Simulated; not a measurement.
# Sb2F6, r2SCAN: a self-consistent calculation at fixed positions

Program: an electronic-structure code (development build), plane waves with its own PAW datasets. The cell is strained, with displaced atoms. It was generated, and needn't be a real material.

## Input

Lengths are in Å, energies in eV and positions fractional. Keys for the starting density, mixing and convergence are left out.

```yaml
crystal:
  lattice:
    - [2.425701, 3.539606, 0.056429]
    - [2.585235, -3.645463, 0.004678]
    - [-0.089625, -0.050364, -7.087503]
  atoms:
    - { symbol: Sb, position: [0.195422, 0.810508, 0.754198] }
    - { symbol: Sb, position: [0.760638, 0.173145, 0.254763] }
    - { symbol: F, position: [0.638597, 0.695753, 0.757107] }
    - { symbol: F, position: [0.671555, 0.545116, 0.255665] }
    - { symbol: F, position: [0.041698, 0.449581, 0.953638] }
    - { symbol: F, position: [0.040614, 0.433464, 0.577968] }
    - { symbol: F, position: [0.442671, 0.047229, 0.062535] }
    - { symbol: F, position: [0.462388, 0.029681, 0.424713] }
kpoints:
  mp_grid: { grid: [5, 4, 3], shift: [0.0, 0.5, 0.5] }
magnetization:
  spin_polarized: false
scf:
  occupations: { method: fermi_dirac }
  lower_state_search: "off"
hamiltonian:
  pseudopotentials: { kind: paw }
  xc: r2scan
basis:
  ecutwfc: 500
```

## Result

- Free energy: -17857.9982 eV per cell, -2232.2498 eV per atom (its zero depends on the PAW datasets)
- Energy extrapolated to zero smearing: -17857.9982 eV per cell
- Valence electrons: 72
- k-points at the start of the run: 30
- Spin: not polarised

Electrons near each atom are the smooth valence density's integral over a sphere (radii in Å: Sb 1.40, F 0.96). The spheres may overlap, only waves up to 11 Å⁻¹ are summed, and the values aren't ionic charges.

| Atom | Electrons |
|---|---|
| Sb 1 | 12.87 |
| Sb 2 | 14.20 |
| F 3 | 6.73 |
| F 4 | 6.83 |
| F 5 | 6.71 |
| F 6 | 6.74 |
| F 7 | 6.83 |
| F 8 | 6.89 |

Long-wave Fourier components of the smooth valence density, as the integral over the cell of the density times exp(-iG·r), in electrons:

| h k l | d, Å | Re | Im |
|---|---|---|---|
| 0 0 1 | 7.085 | 0.78 | -0.60 |
| 0 1 0 | 4.193 | 1.37 | 0.42 |
| 1 0 0 | 4.025 | -2.33 | 3.94 |
| 0 1 -1 | 3.628 | 20.9 | 6.63 |
| 1 -1 0 | 3.590 | -25.6 | -2.51 |
| 0 1 1 | 3.589 | -21.8 | -5.77 |
| 1 0 -1 | 3.544 | -18.9 | -11.8 |
| 0 0 2 | 3.543 | -15.5 | 0.98 |
| 1 0 1 | 3.457 | 19.5 | 9.02 |
| 1 -1 -1 | 3.222 | -0.11 | -4.20 |
| 1 -1 1 | 3.183 | -0.01 | 1.50 |
| 0 1 -2 | 2.723 | 1.05 | -12.4 |
| 1 0 -2 | 2.698 | 4.31 | -10.4 |
| 0 1 2 | 2.690 | -2.18 | -8.88 |

This state isn't known to be the ground state.
